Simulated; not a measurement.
# TmCo, PBE: a self-consistent calculation at fixed positions

Program: an electronic-structure code (development build), plane waves with its own PAW datasets. The cell is a known structure type with other elements put in, then strained and with its atoms displaced. It was generated, and needn't be a real material.

## Input

Lengths are in Å, energies in eV and positions fractional. Keys for the starting density, mixing and convergence are left out.

```yaml
crystal:
  lattice:
    - [3.450052, -0.026803, 0.032599]
    - [-0.026803, 3.459461, 0.027605]
    - [0.032599, 0.027605, 3.483129]
  atoms:
    - { symbol: Tm, position: [0.906455, 0.99062, 0.970771] }
    - { symbol: Co, position: [0.511407, 0.520288, 0.539731] }
kpoints:
  mp_grid: { grid: [5, 5, 5], shift: [0.5, 0.5, 0.0] }
magnetization:
  spin_polarized: false
scf:
  occupations: { method: fermi_dirac }
  lower_state_search: "off"
hamiltonian:
  pseudopotentials: { kind: paw }
  xc: pbe
basis:
  ecutwfc: 420
```

## Result

- Free energy: -18036.9090 eV per cell, -9018.4545 eV per atom (its zero depends on the PAW datasets)
- Energy extrapolated to zero smearing: -18036.6821 eV per cell
- Valence electrons: 40
- k-points at the start of the run: 63
- Spin: not polarised

Electrons near each atom are the smooth valence density's integral over a sphere (radii in Å: Tm 1.40, Co 1.39). The spheres may overlap, only waves up to 11 Å⁻¹ are summed, and the values aren't ionic charges.

| Atom | Electrons |
|---|---|
| Tm 1 | 20.95 |
| Co 2 | 16.39 |

Long-wave Fourier components of the smooth valence density, as its integral over the cell times exp(-iG·r), in electrons:

| h k l | d, Å | Re | Im |
|---|---|---|---|
| 0 0 1 | 3.482 | 3.65 | 6.49 |
| 0 1 0 | 3.459 | 3.55 | 2.73 |
| 1 0 0 | 3.449 | 0.66 | 10.4 |
| 1 0 1 | 2.474 | 20.6 | 6.10 |
| 0 1 1 | 2.474 | 23.9 | -0.82 |
| 1 -1 0 | 2.462 | 23.2 | 7.60 |
| 0 1 -1 | 2.434 | 24.6 | -0.35 |
| 1 0 -1 | 2.428 | 23.5 | 7.35 |
| 1 1 0 | 2.423 | 21.8 | 6.02 |
| 1 1 1 | 2.013 | -0.71 | 12.8 |
| 1 -1 1 | 2.012 | -0.54 | 9.51 |
| 1 -1 -1 | 2.008 | 1.85 | 1.07 |
| 1 1 -1 | 1.966 | 0.84 | 4.64 |
| 0 0 2 | 1.741 | 16.7 | -0.46 |

This state isn't known to be the ground state.
